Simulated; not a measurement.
# PdSn, a composed functional: a self-consistent calculation at fixed positions

Program: an electronic-structure code (development build), plane waves with its own PAW datasets. The cell is a known structure type with other elements put in, then strained and with its atoms displaced. It was generated, and needn't be a real material.

## Input

Lengths are in Å, energies in eV and positions fractional. Keys for the starting density, mixing and convergence are left out.

```yaml
crystal:
  lattice:
    - [3.213501, -0.017634, -0.079209]
    - [-0.017634, 3.440178, -0.022384]
    - [-0.079209, -0.022384, 3.300057]
  atoms:
    - { symbol: Pd, position: [0.474052, 0.502271, 0.52287], spin: 1.0 }
    - { symbol: Sn, position: [0.990324, 0.012812, 0.992001], spin: 0.0 }
kpoints:
  mp_grid: { grid: [3, 3, 3], shift: [0, 0, 0] }
magnetization:
  spin_polarized: true
scf:
  occupations: { method: fermi_dirac }
hamiltonian:
  pseudopotentials: { kind: paw }
  xc: { preset: r2scan0, exx: 0.123 }
basis:
  ecutwfc: 500
```

## Result

The hybrid ran on the mesh above. Its free energy and density were then corrected to a 6×5×6 mesh, by adding the change that an r2SCAN run showed between the two meshes.

- Free energy: -13024.3782 eV per cell, -6512.1891 eV per atom (its zero depends on the PAW datasets)
- Valence electrons: 32
- k-points at the start of the run: 14
- Spin: collinear
- Total spin moment of the cell: about -0.1 μB

Electrons near each atom are the smooth valence density's integral over a sphere (radii in Å: Pd 1.40, Sn 1.40). The spheres may overlap, only waves up to 11 Å⁻¹ are summed, and the values aren't ionic charges. The spin moments are the program's own, from other spheres that don't overlap.

| Atom | Electrons | Spin moment, μB |
|---|---|---|
| Pd 1 | 17.38 | -0.04 |
| Sn 2 | 12.28 | -0.01 |

Long-wave Fourier components of the smooth valence density, as its integral over the cell times exp(-iG·r), in electrons:

| h k l | d, Å | Re | Im |
|---|---|---|---|
| 0 1 0 | 3.440 | -3.87 | -0.55 |
| 0 0 1 | 3.297 | -3.64 | 2.25 |
| 1 0 0 | 3.211 | -3.57 | -1.48 |
| 0 1 -1 | 2.397 | 15.8 | 0.39 |
| 0 1 1 | 2.364 | 15.6 | -1.66 |
| 1 -1 0 | 2.360 | 15.4 | 2.53 |
| 1 0 -1 | 2.358 | 15.2 | 2.88 |
| 1 1 0 | 2.334 | 15.3 | 1.24 |
| 1 0 1 | 2.246 | 14.7 | 0.83 |
| 1 1 -1 | 1.946 | -1.76 | -2.39 |
| 1 -1 -1 | 1.944 | -1.72 | -1.78 |
| 1 -1 1 | 1.895 | -2.04 | 0.69 |
| 1 1 1 | 1.866 | -1.91 | 0.11 |
| 0 2 0 | 1.720 | 9.86 | -0.84 |

This state isn't known to be the ground state.
